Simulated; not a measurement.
# Sn8Cr4, PBE: a self-consistent calculation at fixed positions

Program: an electronic-structure code (development build), plane waves with its own PAW datasets. The cell is a crystal's, with a point defect. It was generated, and needn't be a real material.

## Input

Lengths are in Å, energies in eV and positions fractional. Keys for the starting density, mixing and convergence are left out.

```yaml
crystal:
  lattice:
    - [-0.204087, 5.385197, -0.157248]
    - [0.138543, -2.960331, 9.447344]
    - [4.666223, 2.515226, -0.059992]
  atoms:
    - { symbol: Sn, position: [0.140178, 0.270315, 0.001657] }
    - { symbol: Cr, position: [0.822873, 0.726013, 0.005408] }
    - { symbol: Cr, position: [0.151935, 0.259392, 0.514606] }
    - { symbol: Cr, position: [0.426976, 0.753429, 0.505628] }
    - { symbol: Cr, position: [0.406033, 0.83134, 0.0268] }
    - { symbol: Sn, position: [0.60144, 0.184858, 0.04339] }
    - { symbol: Sn, position: [0.8608, 0.652231, 0.456677] }
    - { symbol: Sn, position: [0.67505, 0.326206, 0.511113] }
    - { symbol: Sn, position: [0.846966, 0.997772, 0.282203] }
    - { symbol: Sn, position: [0.163912, 0.992208, 0.633893] }
    - { symbol: Sn, position: [0.447263, 0.514631, 0.126557] }
    - { symbol: Sn, position: [0.036612, 0.512929, 0.836621] }
kpoints:
  mp_grid: { grid: [4, 2, 4], shift: [0.0, 0.0, 0.0] }
magnetization:
  spin_polarized: false
scf:
  occupations: { method: fermi_dirac }
  lower_state_search: "off"
hamiltonian:
  pseudopotentials: { kind: paw }
  xc: pbe
basis:
  ecutwfc: 420
```

## Result

- Free energy: -61696.0031 eV per cell, -5141.3336 eV per atom (its zero depends on the PAW datasets)
- Energy extrapolated to zero smearing: -61695.7593 eV per cell
- Valence electrons: 168
- k-points at the start of the run: 20
- Spin: not polarised

Electrons near each atom are the smooth valence density's integral over a sphere (radii in Å: Sn 1.40, Cr 1.40). The spheres may overlap, only waves up to 11 Å⁻¹ are summed, and the values aren't ionic charges.

| Atom | Electrons |
|---|---|
| Sn 1 | 12.69 |
| Cr 2 | 13.62 |
| Cr 3 | 13.45 |
| Cr 4 | 13.30 |
| Cr 5 | 12.94 |
| Sn 6 | 12.40 |
| Sn 7 | 12.33 |
| Sn 8 | 12.45 |
| Sn 9 | 12.30 |
| Sn 10 | 12.21 |
| Sn 11 | 12.55 |
| Sn 12 | 12.39 |

Long-wave Fourier components of the smooth valence density, as its integral over the cell times exp(-iG·r), in electrons:

| h k l | d, Å | Re | Im |
|---|---|---|---|
| 0 1 0 | 9.357 | -5.92 | 2.12 |
| 0 0 1 | 4.758 | 3.65 | -7.12 |
| 1 -1 0 | 4.741 | 8.18 | 4.80 |
| 0 2 0 | 4.678 | -25.4 | -0.60 |
| 1 0 0 | 4.619 | 4.02 | -1.01 |
| 1 -1 1 | 4.452 | 7.66 | -4.31 |
| 1 0 1 | 4.359 | 7.93 | 15.5 |
| 0 1 1 | 4.249 | -1.55 | -1.45 |
| 0 1 -1 | 4.234 | -6.88 | 7.81 |
| 1 -2 0 | 3.924 | -0.75 | 7.78 |
| 1 -2 1 | 3.750 | -12.1 | -0.74 |
| 1 1 0 | 3.724 | -8.97 | -12.6 |
| 1 1 1 | 3.589 | 0.61 | 4.53 |
| 0 2 1 | 3.344 | -1.88 | -0.71 |

This state isn't known to be the ground state.
